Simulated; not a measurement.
# In2CdS4, a composed functional: a self-consistent calculation at fixed positions

Program: an electronic-structure code (development build), plane waves with its own PAW datasets. The cell is a known structure type with other elements put in, then strained and with its atoms displaced. It was generated, and needn't be a real material.

## Input

Lengths are in Å, energies in eV and positions fractional. Keys for the starting density, mixing and convergence are left out.

```yaml
crystal:
  lattice:
    - [0.041533, 6.071064, 0.002493]
    - [5.812817, 0.041533, 0.225492]
    - [2.72348, 3.054046, -5.032422]
  atoms:
    - { symbol: In, position: [0.516898, 0.548833, 0.936805] }
    - { symbol: In, position: [0.749452, 0.284516, 0.515378] }
    - { symbol: Cd, position: [0.013625, 0.035112, 0.006252] }
    - { symbol: S, position: [0.347001, 0.394223, 0.756676] }
    - { symbol: S, position: [0.633571, 0.058664, 0.324067] }
    - { symbol: S, position: [0.89293, 0.819475, 0.751394] }
    - { symbol: S, position: [0.113325, 0.57114, 0.302259] }
kpoints:
  mp_grid: { grid: [4, 4, 4], shift: [0.5, 0.0, 0.5] }
magnetization:
  spin_polarized: false
scf:
  occupations: { method: fermi_dirac, width: 0.0558 }
  lower_state_search: "off"
hamiltonian:
  pseudopotentials: { kind: paw }
  xc:
    exchange: { pbe: { weight: 1.0, kappa: 1.204, mu: 0.2482 } }
    correlation: lda
basis:
  ecutwfc: 420
```

## Result

- Free energy: -23417.3258 eV per cell, -3345.3323 eV per atom (its zero depends on the PAW datasets)
- Energy extrapolated to zero smearing: -23417.3258 eV per cell
- Valence electrons: 70
- k-points at the start of the run: 32
- Spin: not polarised

Electrons near each atom are the smooth valence density's integral over a sphere (radii in Å: In 1.40, Cd 1.40, S 1.32). The spheres may overlap, only waves up to 11 Å⁻¹ are summed, and the values aren't ionic charges.

| Atom | Electrons |
|---|---|
| In 1 | 11.63 |
| In 2 | 11.65 |
| Cd 3 | 18.86 |
| S 4 | 5.56 |
| S 5 | 5.44 |
| S 6 | 5.37 |
| S 7 | 5.49 |

Long-wave Fourier components of the smooth valence density, as the integral over the cell of the density times exp(-iG·r), in electrons:

| h k l | d, Å | Re | Im |
|---|---|---|---|
| 0 1 0 | 5.228 | 3.08 | -9.02 |
| 1 0 0 | 5.226 | 8.15 | 9.60 |
| 1 0 1 | 5.226 | 7.41 | -15.7 |
| 0 0 1 | 5.135 | 12.9 | 4.87 |
| 0 1 1 | 4.888 | 7.56 | 2.83 |
| 1 1 1 | 4.223 | 15.5 | -3.76 |
| 1 -1 0 | 4.164 | 15.7 | 4.25 |
| 1 1 0 | 3.357 | 25.9 | 3.06 |
| 1 -1 1 | 3.327 | 34.2 | 17.4 |
| 1 1 2 | 3.174 | 25.7 | -16.7 |
| 1 -1 -1 | 3.149 | 28.7 | -8.05 |
| 0 1 -1 | 3.054 | 8.65 | 11.0 |
| 2 0 1 | 3.035 | 18.0 | -0.32 |
| 1 0 -1 | 2.982 | 7.12 | -4.92 |

This state isn't known to be the ground state.
